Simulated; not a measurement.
# Pb4P6, r2SCAN: a self-consistent calculation at fixed positions

Program: an electronic-structure code (development build), plane waves with its own PAW datasets. The cell is a slab in vacuum. It was generated, and needn't be a real material.

## Input

Lengths are in Å, energies in eV and positions fractional. Keys for the starting density, mixing and convergence are left out.

```yaml
crystal:
  lattice:
    - [8.078878, 0.0, 0.0]
    - [2.363515, -5.839674, 0.0]
    - [0.0, 0.0, 20.14140433]
  atoms:
    - { symbol: Pb, position: [0.271231, 0.570917, 0.57798375] }
    - { symbol: Pb, position: [0.088147, 0.218353, 0.42232586] }
    - { symbol: Pb, position: [0.583053, 0.198617, 0.42945758] }
    - { symbol: Pb, position: [0.780241, 0.589229, 0.56914586] }
    - { symbol: P, position: [0.135461, 0.114306, 0.57680224] }
    - { symbol: P, position: [0.38593, 0.992845, 0.53647364] }
    - { symbol: P, position: [0.230818, 0.670802, 0.42201625] }
    - { symbol: P, position: [0.978582, 0.797321, 0.46655042] }
    - { symbol: P, position: [0.940308, 0.013628, 0.54450823] }
    - { symbol: P, position: [0.437868, 0.758471, 0.45707744] }
kpoints:
  mp_grid: { grid: [3, 3, 1], shift: [0.0, 0.5, 0.0] }
magnetization:
  spin_polarized: false
scf:
  occupations: { method: fermi_dirac, width: 0.0151 }
  lower_state_search: "off"
hamiltonian:
  pseudopotentials: { kind: paw }
  xc: r2scan
efield:
  axis: 3
  dipole_correction: true
basis:
  ecutwfc: 500
```

## Result

- Free energy: -52232.6630 eV per cell, -5223.2663 eV per atom (its zero depends on the PAW datasets)
- Energy extrapolated to zero smearing: -52232.6595 eV per cell
- Valence electrons: 86
- k-points at the start of the run: 5
- Spin: not polarised

Electrons near each atom are the smooth valence density's integral over a sphere (radii in Å: Pb 1.40, P 1.39). The spheres may overlap, only waves up to 11 Å⁻¹ are summed, and the values aren't ionic charges.

| Atom | Electrons |
|---|---|
| Pb 1 | 11.83 |
| Pb 2 | 11.82 |
| Pb 3 | 11.80 |
| Pb 4 | 11.81 |
| P 5 | 5.00 |
| P 6 | 4.88 |
| P 7 | 4.86 |
| P 8 | 4.93 |
| P 9 | 5.01 |
| P 10 | 4.82 |

Long-wave Fourier components of the smooth valence density, as its integral over the cell times exp(-iG·r), in electrons:

| h k l | d, Å | Re | Im |
|---|---|---|---|
| 0 0 1 | 20.141 | -76.8 | 0.02 |
| 0 0 2 | 10.071 | 52.5 | -0.08 |
| 1 0 0 | 7.489 | 4.79 | -10.1 |
| 1 0 1 | 7.019 | -4.47 | 9.97 |
| 1 0 -1 | 7.019 | -3.69 | 6.97 |
| 0 0 3 | 6.714 | -21.5 | 0.19 |
| 1 0 2 | 6.009 | 3.01 | -7.10 |
| 1 0 -2 | 6.009 | 1.54 | -1.73 |
| 0 1 0 | 5.840 | -4.05 | -2.85 |
| 1 1 0 | 5.774 | 2.64 | -1.30 |
| 0 1 1 | 5.609 | -7.00 | -5.55 |
| 0 1 -1 | 5.609 | 13.1 | 9.63 |
| 1 1 1 | 5.550 | -0.52 | 0.16 |
| 1 1 -1 | 5.550 | -4.03 | 2.19 |

This state isn't known to be the ground state.
